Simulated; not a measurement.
# Na2Cr2Br4, PBE: a self-consistent calculation at fixed positions

Program: an electronic-structure code (development build), plane waves with its own PAW datasets. The cell is a known structure type with other elements put in, at an estimated volume. It was generated, and needn't be a real material.

## Input

Lengths are in Å, energies in eV and positions fractional. Keys for the starting density, mixing and convergence are left out.

```yaml
crystal:
  lattice:
    - [1.93201372, 3.34633909, 0.0]
    - [-3.86402743, 6.69267818, 0.0]
    - [0.0, -2.23089273, 7.03862147]
  atoms:
    - { symbol: Na, position: [0.5, 0.25, 0.5] }
    - { symbol: Na, position: [0.5, 0.75, 0.5] }
    - { symbol: Cr, position: [0.0, 0.0, 0.0] }
    - { symbol: Cr, position: [0.0, 0.5, 0.0] }
    - { symbol: Br, position: [0.2656, 0.1328, 0.7968] }
    - { symbol: Br, position: [0.2656, 0.6328, 0.7968] }
    - { symbol: Br, position: [0.7344, 0.3672, 0.2032] }
    - { symbol: Br, position: [0.7344, 0.8672, 0.2032] }
kpoints:
  mp_grid: { grid: [5, 3, 3], shift: [0.0, 0.5, 0.0] }
magnetization:
  spin_polarized: false
scf:
  occupations: { method: cold, width: 0.0136 }
hamiltonian:
  pseudopotentials: { kind: paw }
  xc: pbe
total_charge: 2
basis:
  ecutwfc: 420
```

## Result

- Free energy: -20876.8825 eV per cell, -2609.6103 eV per atom (its zero depends on the PAW datasets)
- Energy extrapolated to zero smearing: -20876.8815 eV per cell
- Valence electrons: 72
- k-points at the start of the run: 23
- Spin: not polarised

Electrons near each atom are the smooth valence density's integral over a sphere (radii in Å: Na 1.40, Cr 1.40, Br 1.40). The spheres may overlap, only waves up to 11 Å⁻¹ are summed, and the values aren't ionic charges.

| Atom | Electrons |
|---|---|
| Na 1 | 8.13 |
| Na 2 | 8.13 |
| Cr 3 | 12.85 |
| Cr 4 | 12.85 |
| Br 5 | 6.04 |
| Br 6 | 6.04 |
| Br 7 | 6.04 |
| Br 8 | 6.04 |

Long-wave Fourier components of the smooth valence density, as its integral over the cell times exp(-iG·r), in electrons:

| h k l | d, Å | Re | Im |
|---|---|---|---|
| 0 0 1 | 7.039 | 16.0 | 0.00 |
| 0 0 2 | 3.519 | 22.2 | 0.00 |
| 0 2 0 | 3.305 | 4.68 | 0.00 |
| 1 0 0 | 3.305 | 4.68 | 0.00 |
| 1 2 -1 | 3.305 | 4.69 | 0.00 |
| 0 2 -1 | 3.190 | 20.6 | 0.00 |
| 1 2 0 | 3.190 | 20.6 | 0.00 |
| 1 0 -1 | 3.190 | 20.6 | 0.00 |
| 0 2 1 | 2.826 | 40.1 | 0.00 |
| 1 0 1 | 2.826 | 40.1 | 0.00 |
| 1 2 -2 | 2.826 | 40.1 | 0.00 |
| 0 2 -2 | 2.623 | 0.50 | 0.00 |
| 1 2 1 | 2.623 | 0.51 | 0.00 |
| 1 0 -2 | 2.623 | 0.50 | 0.00 |

This state isn't known to be the ground state.
